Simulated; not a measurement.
# Si2Mo2TaH, PBE: a self-consistent calculation at fixed positions

Program: an electronic-structure code (development build), plane waves with its own PAW datasets. The cell is a known structure type with other elements put in, then strained and with its atoms displaced. It was generated, and needn't be a real material.

## Input

Lengths are in Å, energies in eV and positions fractional. Keys for the starting density, mixing and convergence are left out.

```yaml
crystal:
  lattice:
    - [4.0626, -0.0418, -0.009394]
    - [-0.0418, 4.032187, -0.014056]
    - [-0.012059, -0.018043, 5.207836]
  atoms:
    - { symbol: Si, position: [0.523756, 0.511283, 0.270739] }
    - { symbol: Si, position: [0.517316, 0.5162, 0.747156] }
    - { symbol: Mo, position: [0.003264, 0.486387, 0.978433] }
    - { symbol: Mo, position: [0.515854, 0.988257, 0.013701] }
    - { symbol: Ta, position: [0.988053, 0.00278, 0.508667] }
    - { symbol: H, position: [0.013984, 0.953433, 0.026684] }
kpoints:
  mp_grid: { grid: [5, 5, 4], shift: [0.0, 0.5, 0.5] }
magnetization:
  spin_polarized: false
scf:
  occupations: { method: cold, width: 0.0449 }
  lower_state_search: "off"
hamiltonian:
  pseudopotentials: { kind: paw }
  xc: pbe
basis:
  ecutwfc: 420
```

## Result

- Free energy: -21130.3376 eV per cell, -3521.7229 eV per atom (its zero depends on the PAW datasets)
- Energy extrapolated to zero smearing: -21130.3371 eV per cell
- Valence electrons: 50
- k-points at the start of the run: 50
- Spin: not polarised

Electrons near each atom are the smooth valence density's integral over a sphere (radii in Å: Si 1.40, Mo 1.40, Ta 1.40, H 0.66). The spheres may overlap, only waves up to 11 Å⁻¹ are summed, and the values aren't ionic charges.

| Atom | Electrons |
|---|---|
| Si 1 | 3.87 |
| Si 2 | 4.08 |
| Mo 3 | 13.08 |
| Mo 4 | 13.09 |
| Ta 5 | 10.75 |
| H 6 | 0.68 |

Long-wave Fourier components of the smooth valence density, as its integral over the cell times exp(-iG·r), in electrons:

| h k l | d, Å | Re | Im |
|---|---|---|---|
| 0 0 1 | 5.208 | 13.0 | 1.01 |
| 1 0 0 | 4.062 | 5.36 | 1.94 |
| 0 1 0 | 4.032 | 5.29 | 0.33 |
| 1 0 -1 | 3.210 | -6.30 | -2.07 |
| 0 1 -1 | 3.199 | -6.28 | 1.82 |
| 1 0 1 | 3.196 | -6.05 | 2.15 |
| 0 1 1 | 3.177 | -5.93 | -1.33 |
| 1 -1 0 | 2.891 | -6.08 | 2.37 |
| 1 1 0 | 2.832 | -6.17 | -0.23 |
| 0 0 2 | 2.604 | 17.3 | 0.03 |
| 1 -1 1 | 2.530 | -17.1 | 0.95 |
| 1 -1 -1 | 2.526 | -16.9 | 1.16 |
| 1 1 -1 | 2.497 | -16.9 | -0.33 |
| 1 1 1 | 2.479 | -16.5 | -0.54 |

This state isn't known to be the ground state.
